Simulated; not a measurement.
# As2Li2O6, PBE: a self-consistent calculation at fixed positions

Program: an electronic-structure code (development build), plane waves with its own PAW datasets. The cell matches entry 1529820 of the Crystallography Open Database, at 1.006 times its volume per atom.

## Input

Lengths are in Å, energies in eV and positions fractional. Keys for the starting density, mixing and convergence are left out.

```yaml
crystal:
  lattice:
    - [2.408638, 4.171883, 0.0]
    - [-2.408638, 4.171883, 0.0]
    - [0.0, -2.781255, 4.745808]
  atoms:
    - { symbol: As, position: [0.3386, 0.3386, 0.0158] }
    - { symbol: As, position: [0.6614, 0.6614, 0.9842] }
    - { symbol: Li, position: [0.139, 0.139, 0.417] }
    - { symbol: Li, position: [0.861, 0.861, 0.583] }
    - { symbol: O, position: [0.2987, 0.5477, 0.7821] }
    - { symbol: O, position: [0.9357, 0.2987, 0.7821] }
    - { symbol: O, position: [0.5477, 0.9357, 0.7821] }
    - { symbol: O, position: [0.7013, 0.4523, 0.2179] }
    - { symbol: O, position: [0.0643, 0.7013, 0.2179] }
    - { symbol: O, position: [0.4523, 0.0643, 0.2179] }
kpoints:
  mp_grid: { grid: [5, 5, 4], shift: [0.0, 0.0, 0.0] }
magnetization:
  spin_polarized: false
scf:
  occupations: { method: fermi_dirac }
  lower_state_search: "off"
hamiltonian:
  pseudopotentials: { kind: paw }
  xc: pbe
basis:
  ecutwfc: 420
```

## Result

- Free energy: -13526.8510 eV per cell, -1352.6851 eV per atom (its zero depends on the PAW datasets)
- Energy extrapolated to zero smearing: -13526.8510 eV per cell
- Valence electrons: 72
- k-points at the start of the run: 51
- Spin: not polarised

Electrons near each atom are the smooth valence density's integral over a sphere (radii in Å: As 1.40, Li 1.40, O 0.95). The spheres may overlap, only waves up to 11 Å⁻¹ are summed, and the values aren't ionic charges.

| Atom | Electrons |
|---|---|
| As 1 | 16.29 |
| As 2 | 16.29 |
| Li 3 | 3.17 |
| Li 4 | 3.17 |
| O 5 | 5.82 |
| O 6 | 5.82 |
| O 7 | 5.82 |
| O 8 | 5.82 |
| O 9 | 5.82 |
| O 10 | 5.82 |

Long-wave Fourier components of the smooth valence density, as the integral over the cell of the density times exp(-iG·r), in electrons:

| h k l | d, Å | Re | Im |
|---|---|---|---|
| 0 0 1 | 4.746 | 26.7 | 0.00 |
| 1 0 0 | 4.003 | -12.7 | 0.00 |
| 0 1 0 | 4.003 | -12.7 | 0.00 |
| 1 1 -1 | 4.003 | -12.7 | 0.00 |
| 1 0 -1 | 3.599 | -13.4 | 0.00 |
| 1 1 0 | 3.599 | -13.4 | 0.00 |
| 0 1 -1 | 3.599 | -13.4 | 0.00 |
| 1 0 1 | 2.708 | -12.9 | 0.00 |
| 0 1 1 | 2.708 | -12.9 | 0.00 |
| 1 1 -2 | 2.708 | -12.9 | 0.00 |
| 1 -1 0 | 2.409 | 9.46 | 0.00 |
| 2 1 -1 | 2.409 | 9.46 | 0.00 |
| 1 2 -1 | 2.409 | 9.46 | 0.00 |
| 0 0 2 | 2.373 | -2.42 | 0.00 |

This state isn't known to be the ground state.
